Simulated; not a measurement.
# RuHg, a composed functional: a self-consistent calculation at fixed positions

Program: an electronic-structure code (development build), plane waves with its own PAW datasets. The cell is a known structure type with other elements put in, at an estimated volume. It was generated, and needn't be a real material.

## Input

Lengths are in Å, energies in eV and positions fractional. Keys for the starting density, mixing and convergence are left out.

```yaml
crystal:
  lattice:
    - [3.09550495, 0.0, 0.0]
    - [0.0, 3.09550495, 0.0]
    - [0.0, 0.0, 3.25624259]
  atoms:
    - { symbol: Ru, position: [0.5, 0.5, 0.5] }
    - { symbol: Hg, position: [0.0, 0.0, 0.0] }
kpoints:
  mp_grid: { grid: [6, 6, 6], shift: [0.5, 0.5, 0.0] }
magnetization:
  spin_polarized: false
scf:
  occupations: { method: gaussian, width: 0.1439 }
  lower_state_search: "off"
hamiltonian:
  pseudopotentials: { kind: paw }
  xc: { exchange: { pbe: 0.57, rpw86: 0.43 }, correlation: pbe }
basis:
  ecutwfc: 420
```

## Result

- Free energy: -19743.6422 eV per cell, -9871.8211 eV per atom (its zero depends on the PAW datasets)
- Energy extrapolated to zero smearing: -19743.6166 eV per cell
- Valence electrons: 36
- k-points at the start of the run: 24
- Spin: not polarised

Electrons near each atom are the smooth valence density's integral over a sphere (radii in Å: Ru 1.40, Hg 1.40). The spheres may overlap, only waves up to 11 Å⁻¹ are summed, and the values aren't ionic charges.

| Atom | Electrons |
|---|---|
| Ru 1 | 15.16 |
| Hg 2 | 18.97 |

Long-wave Fourier components of the smooth valence density, as its integral over the cell times exp(-iG·r), in electrons:

| h k l | d, Å | Re | Im |
|---|---|---|---|
| 0 0 1 | 3.256 | 2.92 | 0.00 |
| 0 1 0 | 3.095 | 2.85 | 0.00 |
| 1 0 0 | 3.095 | 2.85 | 0.00 |
| 0 1 1 | 2.244 | 16.0 | 0.00 |
| 0 1 -1 | 2.244 | 16.0 | 0.00 |
| 1 0 1 | 2.244 | 16.0 | 0.00 |
| 1 0 -1 | 2.244 | 16.0 | 0.00 |
| 1 1 0 | 2.189 | 15.5 | 0.00 |
| 1 -1 0 | 2.189 | 15.5 | 0.00 |
| 1 1 1 | 1.817 | 1.67 | 0.00 |
| 1 1 -1 | 1.817 | 1.67 | 0.00 |
| 1 -1 1 | 1.817 | 1.67 | 0.00 |
| 1 -1 -1 | 1.817 | 1.67 | 0.00 |
| 0 0 2 | 1.628 | 9.08 | 0.00 |

This state isn't known to be the ground state.
